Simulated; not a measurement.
# Cu2ZnSnS4, PBE +U with spin-orbit coupling: a self-consistent calculation at fixed positions

Program: an electronic-structure code (development build), plane waves with its own PAW datasets. The cell is strained, with displaced atoms. It was generated, and needn't be a real material.

## Input

Lengths are in Å, energies in eV and positions fractional. Keys for the starting density, mixing and convergence are left out.

```yaml
crystal:
  lattice:
    - [-0.020538, 5.374684, 0.117462]
    - [5.368241, -0.020538, 0.151534]
    - [2.52258, 2.559814, -5.405797]
  atoms:
    - { symbol: Cu, position: [0.983841, 0.008503, 0.012349], spin: 1, spin_axis: [0.3886, 0.39434, -0.83276] }
    - { symbol: Cu, position: [0.757198, 0.26502, 0.485005], spin: 1, spin_axis: [0.3886, 0.39434, -0.83276] }
    - { symbol: Zn, position: [0.276801, 0.758513, 0.497193] }
    - { symbol: Sn, position: [0.507333, 0.490698, 0.013607] }
    - { symbol: S, position: [0.351061, 0.869144, 0.736357] }
    - { symbol: S, position: [0.151339, 0.102211, 0.258994] }
    - { symbol: S, position: [0.869182, 0.389349, 0.745167] }
    - { symbol: S, position: [0.612921, 0.613793, 0.294277] }
kpoints:
  mp_grid: { grid: [4, 4, 3], shift: [0.0, 0.0, 0.0] }
magnetization:
  noncollinear: true
  spin_orbit: true
scf:
  occupations: { method: fermi_dirac }
hamiltonian:
  pseudopotentials: { kind: paw_fr }
  xc: pbe
  hubbard:
    projectors: all-electron-ortho-atomic
    sites: [{ species: Cu, l: d, u_eff: 5.96 }]
basis:
  ecutwfc: 420
```

## Result

- Free energy: -26206.2678 eV per cell, -3275.7835 eV per atom (its zero depends on the PAW datasets)
- Energy extrapolated to zero smearing: -26206.2674 eV per cell
- Valence electrons: 88
- k-points at the start of the run: 48
- Spin: spinor wavefunctions, with every site's spin moment under 0.01 μB

Electrons near each atom are the smooth valence density's integral over a sphere (radii in Å: Cu 1.40, Zn 1.40, Sn 1.40, S 1.32). The spheres may overlap, only waves up to 11 Å⁻¹ are summed, and the values aren't ionic charges.

| Atom | Electrons |
|---|---|
| Cu 1 | 18.54 |
| Cu 2 | 18.71 |
| Zn 3 | 12.02 |
| Sn 4 | 12.42 |
| S 5 | 5.54 |
| S 6 | 5.49 |
| S 7 | 5.48 |
| S 8 | 5.60 |

Eigenvalues of the Hubbard occupation matrices (spin and orbital together):

- Cu 1 3d: 0.99 0.99 0.99 0.99 0.99 0.99 0.99 0.99 0.99 0.99
- Cu 2 3d: 0.98 0.98 0.99 0.99 0.99 0.99 0.99 0.99 0.99 0.99

Long-wave Fourier components of the smooth valence density, as its integral over the cell times exp(-iG·r), in electrons:

| h k l | d, Å | Re | Im |
|---|---|---|---|
| 0 0 1 | 5.530 | -1.20 | -3.92 |
| 0 1 0 | 4.934 | 4.89 | -7.65 |
| 1 0 0 | 4.916 | 4.69 | 8.11 |
| 1 0 1 | 4.751 | 9.01 | -4.42 |
| 0 1 1 | 4.723 | 5.95 | 3.35 |
| 1 -1 0 | 3.813 | -0.13 | -0.21 |
| 1 1 1 | 3.777 | 0.23 | 3.11 |
| 1 1 0 | 3.225 | 47.8 | -15.0 |
| 1 -1 1 | 3.152 | 45.7 | -10.2 |
| 1 -1 -1 | 3.126 | 45.7 | 12.6 |
| 0 1 -1 | 3.120 | 9.38 | 5.15 |
| 1 0 -1 | 3.103 | 6.83 | -4.89 |
| 1 1 2 | 3.022 | 46.0 | 6.55 |
| 1 0 2 | 2.980 | 2.61 | 7.22 |

This state isn't known to be the ground state.
